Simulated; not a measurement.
# W2Zr2Ag2, HSE06: a self-consistent calculation at fixed positions

Program: an electronic-structure code (development build), plane waves with its own PAW datasets. The cell is a known structure type with other elements put in, then strained and with its atoms displaced. It was generated, and needn't be a real material.

## Input

Lengths are in Å, energies in eV and positions fractional. Keys for the starting density, mixing and convergence are left out.

```yaml
crystal:
  lattice:
    - [3.91837, -0.005824, -0.138561]
    - [-0.005824, 3.831425, 0.009451]
    - [-0.270447, 0.018447, 7.723176]
  atoms:
    - { symbol: W, position: [0.990561, 0.027044, 0.01734] }
    - { symbol: W, position: [0.454193, 0.519064, 0.991119] }
    - { symbol: Zr, position: [0.511629, 0.033794, 0.639649] }
    - { symbol: Zr, position: [0.01538, 0.45066, 0.349904] }
    - { symbol: Ag, position: [0.498193, 0.03167, 0.248843] }
    - { symbol: Ag, position: [0.985649, 0.532565, 0.737857] }
kpoints:
  mp_grid: { grid: [3, 3, 2], shift: [0, 0, 0] }
magnetization:
  spin_polarized: false
scf:
  occupations: { method: fermi_dirac }
hamiltonian:
  pseudopotentials: { kind: paw }
  xc: hse06
basis:
  ecutwfc: 420
```

## Result

The hybrid ran on the mesh above. Its free energy and density were then corrected to a 5×5×3 mesh, by adding the change that a PBE run showed between the two meshes.

- Free energy: -44327.3975 eV per cell, -7387.8996 eV per atom (its zero depends on the PAW datasets)
- Valence electrons: 90
- k-points at the start of the run: 10
- Spin: not polarised

Electrons near each atom are the smooth valence density's integral over a sphere (radii in Å: W 1.40, Zr 1.40, Ag 1.40). The spheres may overlap, only waves up to 11 Å⁻¹ are summed, and the values aren't ionic charges.

| Atom | Electrons |
|---|---|
| W 1 | 12.47 |
| W 2 | 12.44 |
| Zr 3 | 9.79 |
| Zr 4 | 9.86 |
| Ag 5 | 18.63 |
| Ag 6 | 18.50 |

Long-wave Fourier components of the smooth valence density, as its integral over the cell times exp(-iG·r), in electrons:

| h k l | d, Å | Re | Im |
|---|---|---|---|
| 0 0 1 | 7.709 | 10.9 | -1.16 |
| 1 0 0 | 3.911 | 0.34 | -1.14 |
| 0 0 2 | 3.854 | -14.6 | -3.66 |
| 0 1 0 | 3.831 | 0.12 | -4.27 |
| 1 0 -1 | 3.591 | 1.71 | -17.8 |
| 0 1 1 | 3.437 | -5.74 | -16.6 |
| 0 1 -1 | 3.425 | 6.93 | 19.5 |
| 1 0 1 | 3.393 | -2.60 | 13.4 |
| 1 0 -2 | 2.847 | -1.72 | -8.93 |
| 1 -1 0 | 2.741 | -20.3 | -0.51 |
| 1 1 0 | 2.733 | -20.3 | 4.25 |
| 0 1 2 | 2.724 | 0.77 | -9.62 |
| 0 1 -2 | 2.711 | -0.15 | 10.3 |
| 1 0 2 | 2.654 | 0.92 | 3.64 |

This state isn't known to be the ground state.
